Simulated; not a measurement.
# Ga2Zr4, r2SCANh: a self-consistent calculation at fixed positions

Program: an electronic-structure code (development build), plane waves with its own PAW datasets. The cell is strained, with displaced atoms. It was generated, and needn't be a real material.

## Input

Lengths are in Å, energies in eV and positions fractional. Keys for the starting density, mixing and convergence are left out.

```yaml
crystal:
  lattice:
    - [-0.003964, 0.002874, 5.5172]
    - [3.401506, -3.376733, 2.754382]
    - [3.412527, 3.38379, -2.759273]
  atoms:
    - { symbol: Ga, position: [0.186555, 0.997359, 0.953265] }
    - { symbol: Ga, position: [0.70912, 0.014985, 0.949252] }
    - { symbol: Zr, position: [0.684195, 0.482715, 0.906333] }
    - { symbol: Zr, position: [0.169588, 0.184406, 0.459893] }
    - { symbol: Zr, position: [0.323538, 0.577761, 0.191494] }
    - { symbol: Zr, position: [0.842126, 0.779051, 0.472251] }
kpoints:
  mp_grid: { grid: [3, 2, 2], shift: [0, 0, 0] }
magnetization:
  spin_polarized: false
scf:
  occupations: { method: fermi_dirac }
hamiltonian:
  pseudopotentials: { kind: paw }
  xc: r2scanh
basis:
  ecutwfc: 500
```

## Result

The hybrid ran on the mesh above. Its free energy and density were then corrected to a 4×4×4 mesh, by adding the change that an r2SCAN run showed between the two meshes.

- Free energy: -24359.7453 eV per cell, -4059.9576 eV per atom (its zero depends on the PAW datasets)
- Valence electrons: 74
- k-points at the start of the run: 8
- Spin: not polarised

Electrons near each atom are the smooth valence density's integral over a sphere (radii in Å: Ga 1.40, Zr 1.40). The spheres may overlap, only waves up to 11 Å⁻¹ are summed, and the values aren't ionic charges.

| Atom | Electrons |
|---|---|
| Ga 1 | 12.48 |
| Ga 2 | 12.42 |
| Zr 3 | 10.07 |
| Zr 4 | 10.01 |
| Zr 5 | 9.98 |
| Zr 6 | 9.97 |

Long-wave Fourier components of the smooth valence density, as its integral over the cell times exp(-iG·r), in electrons:

| h k l | d, Å | Re | Im |
|---|---|---|---|
| 0 0 1 | 4.805 | 14.4 | -0.37 |
| 0 1 0 | 4.795 | 10.7 | 2.93 |
| 1 0 -1 | 4.291 | 1.07 | 4.12 |
| 1 1 0 | 4.285 | 2.40 | -2.52 |
| 1 0 0 | 4.277 | 2.96 | 0.35 |
| 1 1 -1 | 4.273 | 11.8 | -1.88 |
| 0 1 1 | 3.407 | 10.2 | 6.12 |
| 0 1 -1 | 3.382 | 3.76 | -7.56 |
| 2 1 -1 | 2.759 | 3.86 | -6.34 |
| 1 0 -2 | 2.667 | 13.6 | 3.00 |
| 1 1 1 | 2.665 | 16.3 | -2.02 |
| 1 -1 -1 | 2.665 | -14.7 | 0.39 |
| 1 2 0 | 2.661 | -13.8 | 2.40 |
| 1 0 1 | 2.657 | -13.7 | 2.73 |

This state isn't known to be the ground state.
